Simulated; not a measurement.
# W8C8H, PBE: a self-consistent calculation at fixed positions

Program: an electronic-structure code (development build), plane waves with its own PAW datasets. The cell is a crystal's, with a point defect. It was generated, and needn't be a real material.

## Input

Lengths are in Å, energies in eV and positions fractional. Keys for the starting density, mixing and convergence are left out.

```yaml
crystal:
  lattice:
    - [2.86277, 4.984763, -0.026701]
    - [-2.937507, 5.027912, -0.049467]
    - [0.022253, -0.042985, 5.640937]
  atoms:
    - { symbol: W, position: [0.999733, 0.005377, 0.002103] }
    - { symbol: W, position: [0.992742, 0.028105, 0.503769] }
    - { symbol: W, position: [0.990089, 0.526066, 0.995909] }
    - { symbol: W, position: [0.00216, 0.510435, 0.511881] }
    - { symbol: W, position: [0.509954, 0.013705, 0.986] }
    - { symbol: W, position: [0.531728, 0.994325, 0.515483] }
    - { symbol: W, position: [0.515745, 0.487122, 0.997503] }
    - { symbol: W, position: [0.49222, 0.507585, 0.475289] }
    - { symbol: C, position: [0.334083, 0.324315, 0.240304] }
    - { symbol: C, position: [0.359331, 0.303125, 0.747019] }
    - { symbol: C, position: [0.361849, 0.824073, 0.263828] }
    - { symbol: C, position: [0.350356, 0.805389, 0.727428] }
    - { symbol: C, position: [0.835225, 0.342107, 0.256816] }
    - { symbol: C, position: [0.869984, 0.330138, 0.748242] }
    - { symbol: C, position: [0.793732, 0.862548, 0.275629] }
    - { symbol: C, position: [0.850032, 0.816319, 0.743243] }
    - { symbol: H, position: [0.700299, 0.153304, 0.253255] }
kpoints:
  mp_grid: { grid: [4, 4, 3], shift: [0.0, 0.5, 0.5] }
magnetization:
  spin_polarized: false
scf:
  occupations: { method: fermi_dirac }
  lower_state_search: "off"
hamiltonian:
  pseudopotentials: { kind: paw }
  xc: pbe
total_charge: -1
basis:
  ecutwfc: 420
```

## Result

- Free energy: -85076.1810 eV per cell, -5004.4812 eV per atom (its zero depends on the PAW datasets)
- Energy extrapolated to zero smearing: -85076.1338 eV per cell
- Valence electrons: 146
- k-points at the start of the run: 24
- Spin: not polarised

Electrons near each atom are the smooth valence density's integral over a sphere (radii in Å: W 1.40, C 1.06, H 0.66). The spheres may overlap, only waves up to 11 Å⁻¹ are summed, and the values aren't ionic charges.

| Atom | Electrons |
|---|---|
| W 1 | 12.97 |
| W 2 | 13.24 |
| W 3 | 13.12 |
| W 4 | 13.27 |
| W 5 | 13.28 |
| W 6 | 13.64 |
| W 7 | 13.09 |
| W 8 | 13.34 |
| C 9 | 4.13 |
| C 10 | 4.25 |
| C 11 | 4.06 |
| C 12 | 4.06 |
| C 13 | 4.23 |
| C 14 | 4.21 |
| C 15 | 4.33 |
| C 16 | 4.37 |
| H 17 | 0.69 |

Long-wave Fourier components of the smooth valence density, as its integral over the cell times exp(-iG·r), in electrons:

| h k l | d, Å | Re | Im |
|---|---|---|---|
| 0 0 1 | 5.640 | -1.37 | 1.03 |
| 0 1 0 | 5.051 | 0.57 | -1.48 |
| 1 1 0 | 5.005 | -0.68 | 3.32 |
| 1 0 0 | 4.986 | -1.06 | 5.66 |
| 0 1 -1 | 3.790 | 0.30 | -2.45 |
| 1 1 -1 | 3.772 | 0.08 | 5.05 |
| 1 0 -1 | 3.737 | -1.08 | -1.92 |
| 0 1 1 | 3.736 | -1.30 | 0.15 |
| 1 0 1 | 3.734 | 0.77 | 2.17 |
| 1 1 1 | 3.716 | -0.08 | -2.78 |
| 1 2 0 | 2.911 | 0.00 | -1.17 |
| 1 -1 0 | 2.900 | -0.62 | 2.14 |
| 2 1 0 | 2.874 | -1.02 | -4.33 |
| 0 0 2 | 2.820 | 36.1 | 1.13 |

This state isn't known to be the ground state.
